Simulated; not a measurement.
# Br6Sn2Cs2, PBE: a self-consistent calculation at fixed positions

Program: an electronic-structure code (development build), plane waves with its own PAW datasets. The cell is a known structure type with other elements put in, at an estimated volume. It was generated, and needn't be a real material.

## Input

Lengths are in Å, energies in eV and positions fractional. Keys for the starting density, mixing and convergence are left out.

```yaml
crystal:
  lattice:
    - [3.894019, 6.744638, 0.0]
    - [-3.894019, 6.744638, 0.0]
    - [0.0, 0.0, 6.466634]
  atoms:
    - { symbol: Br, position: [0.163, 0.163, 0.25] }
    - { symbol: Br, position: [0.837, 0.326, 0.75] }
    - { symbol: Br, position: [0.674, 0.163, 0.25] }
    - { symbol: Br, position: [0.837, 0.837, 0.75] }
    - { symbol: Br, position: [0.163, 0.674, 0.25] }
    - { symbol: Br, position: [0.326, 0.837, 0.75] }
    - { symbol: Sn, position: [0.0, 0.0, 0.0] }
    - { symbol: Sn, position: [0.0, 0.0, 0.5] }
    - { symbol: Cs, position: [0.3333, 0.3334, 0.75] }
    - { symbol: Cs, position: [0.6666, 0.6667, 0.25] }
kpoints:
  mp_grid: { grid: [3, 3, 3], shift: [0.0, 0.0, 0.0] }
magnetization:
  spin_polarized: false
scf:
  occupations: { method: fermi_dirac, width: 0.0427 }
  lower_state_search: "off"
hamiltonian:
  pseudopotentials: { kind: paw }
  xc: pbe
basis:
  ecutwfc: 420
```

## Result

- Free energy: -40098.8926 eV per cell, -4009.8893 eV per atom (its zero depends on the PAW datasets)
- Energy extrapolated to zero smearing: -40098.8926 eV per cell
- Valence electrons: 88
- k-points at the start of the run: 8
- Spin: not polarised

Electrons near each atom are the smooth valence density's integral over a sphere (radii in Å: Br 1.40, Sn 1.40, Cs 1.40). The spheres may overlap, only waves up to 11 Å⁻¹ are summed, and the values aren't ionic charges.

| Atom | Electrons |
|---|---|
| Br 1 | 6.15 |
| Br 2 | 6.15 |
| Br 3 | 6.15 |
| Br 4 | 6.15 |
| Br 5 | 6.15 |
| Br 6 | 6.15 |
| Sn 7 | 12.30 |
| Sn 8 | 12.30 |
| Cs 9 | 6.68 |
| Cs 10 | 6.68 |

Long-wave Fourier components of the smooth valence density, as its integral over the cell times exp(-iG·r), in electrons:

| h k l | d, Å | Re | Im |
|---|---|---|---|
| 0 1 0 | 6.745 | 24.3 | 0.00 |
| 1 0 0 | 6.745 | 24.3 | 0.00 |
| 1 1 0 | 6.745 | 24.3 | 0.00 |
| 0 1 1 | 4.668 | 1.32 | 0.00 |
| 0 1 -1 | 4.668 | -1.32 | 0.00 |
| 1 0 1 | 4.668 | 1.32 | 0.00 |
| 1 0 -1 | 4.668 | -1.32 | 0.00 |
| 1 1 1 | 4.668 | -1.33 | 0.00 |
| 1 1 -1 | 4.668 | 1.33 | 0.00 |
| 1 -1 0 | 3.894 | 20.2 | 0.01 |
| 1 2 0 | 3.894 | 20.2 | 0.00 |
| 2 1 0 | 3.894 | 20.2 | 0.00 |
| 0 2 0 | 3.372 | 3.68 | 0.00 |
| 2 0 0 | 3.372 | 3.68 | 0.00 |

This state isn't known to be the ground state.
